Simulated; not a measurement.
# B8Ni5Sc2Bi, r2SCAN: a self-consistent calculation at fixed positions

Program: an electronic-structure code (development build), plane waves with its own PAW datasets. The cell is a crystal's, with a point defect. It was generated, and needn't be a real material.

## Input

Lengths are in Å, energies in eV and positions fractional. Keys for the starting density, mixing and convergence are left out.

```yaml
crystal:
  lattice:
    - [2.928162, -0.00594, -0.00347]
    - [1.475957, -5.938829, 0.002742]
    - [0.011548, 0.007453, -9.856911]
  atoms:
    - { symbol: B, position: [0.679293, 0.690991, 0.773303] }
    - { symbol: B, position: [0.301799, 0.27171, 0.252077] }
    - { symbol: Ni, position: [0.173022, 0.590262, 0.392864] }
    - { symbol: Ni, position: [0.724629, 0.39854, 0.906466] }
    - { symbol: Ni, position: [0.812898, 0.396883, 0.622373] }
    - { symbol: Ni, position: [0.197453, 0.591226, 0.12168] }
    - { symbol: B, position: [0.364253, 0.264889, 0.748847] }
    - { symbol: B, position: [0.663087, 0.763278, 0.24122] }
    - { symbol: Sc, position: [0.446047, 0.970126, 0.986461] }
    - { symbol: Sc, position: [0.490346, 0.986806, 0.490809] }
    - { symbol: B, position: [0.134556, 0.706167, 0.901348] }
    - { symbol: B, position: [0.817823, 0.317954, 0.394752] }
    - { symbol: B, position: [0.939173, 0.3095, 0.116776] }
    - { symbol: B, position: [0.169524, 0.674725, 0.615079] }
    - { symbol: Bi, position: [0.998978, 0.97297, 0.736694] }
    - { symbol: Ni, position: [0.946333, 0.06263, 0.250197] }
kpoints:
  mp_grid: { grid: [6, 3, 2], shift: [0.5, 0.5, 0.5] }
magnetization:
  spin_polarized: false
scf:
  occupations: { method: fermi_dirac }
  lower_state_search: "off"
hamiltonian:
  pseudopotentials: { kind: paw }
  xc: r2scan
basis:
  ecutwfc: 500
```

## Result

- Free energy: -47163.9239 eV per cell, -2947.7452 eV per atom (its zero depends on the PAW datasets)
- Energy extrapolated to zero smearing: -47163.8188 eV per cell
- Valence electrons: 151
- k-points at the start of the run: 18
- Spin: not polarised

Electrons near each atom are the smooth valence density's integral over a sphere (radii in Å: B 1.15, Ni 1.38, Sc 1.40, Bi 1.40). The spheres may overlap, only waves up to 11 Å⁻¹ are summed, and the values aren't ionic charges.

| Atom | Electrons |
|---|---|
| B 1 | 3.17 |
| B 2 | 3.31 |
| Ni 3 | 17.82 |
| Ni 4 | 17.81 |
| Ni 5 | 18.03 |
| Ni 6 | 17.98 |
| B 7 | 2.95 |
| B 8 | 2.63 |
| Sc 9 | 9.85 |
| Sc 10 | 9.72 |
| B 11 | 3.04 |
| B 12 | 2.78 |
| B 13 | 2.95 |
| B 14 | 2.87 |
| Bi 15 | 13.74 |
| Ni 16 | 18.52 |

Long-wave Fourier components of the smooth valence density, as its integral over the cell times exp(-iG·r), in electrons:

| h k l | d, Å | Re | Im |
|---|---|---|---|
| 0 0 1 | 9.857 | 0.30 | -4.60 |
| 0 1 0 | 5.936 | -13.7 | -3.88 |
| 0 1 -1 | 5.088 | -11.8 | 2.55 |
| 0 1 1 | 5.082 | 8.77 | -2.30 |
| 0 0 2 | 4.928 | -6.23 | -0.68 |
| 0 1 -2 | 3.795 | -15.4 | 3.22 |
| 0 1 2 | 3.789 | -17.5 | 6.76 |
| 0 0 3 | 3.286 | 4.92 | 7.58 |
| 0 2 0 | 2.968 | 39.0 | -2.25 |
| 0 1 -3 | 2.877 | -28.3 | -11.2 |
| 0 1 3 | 2.873 | 26.7 | 1.33 |
| 1 1 0 | 2.846 | 24.8 | 0.58 |
| 0 2 -1 | 2.843 | 39.2 | 7.87 |
| 0 2 1 | 2.841 | -41.9 | -1.53 |

This state isn't known to be the ground state.
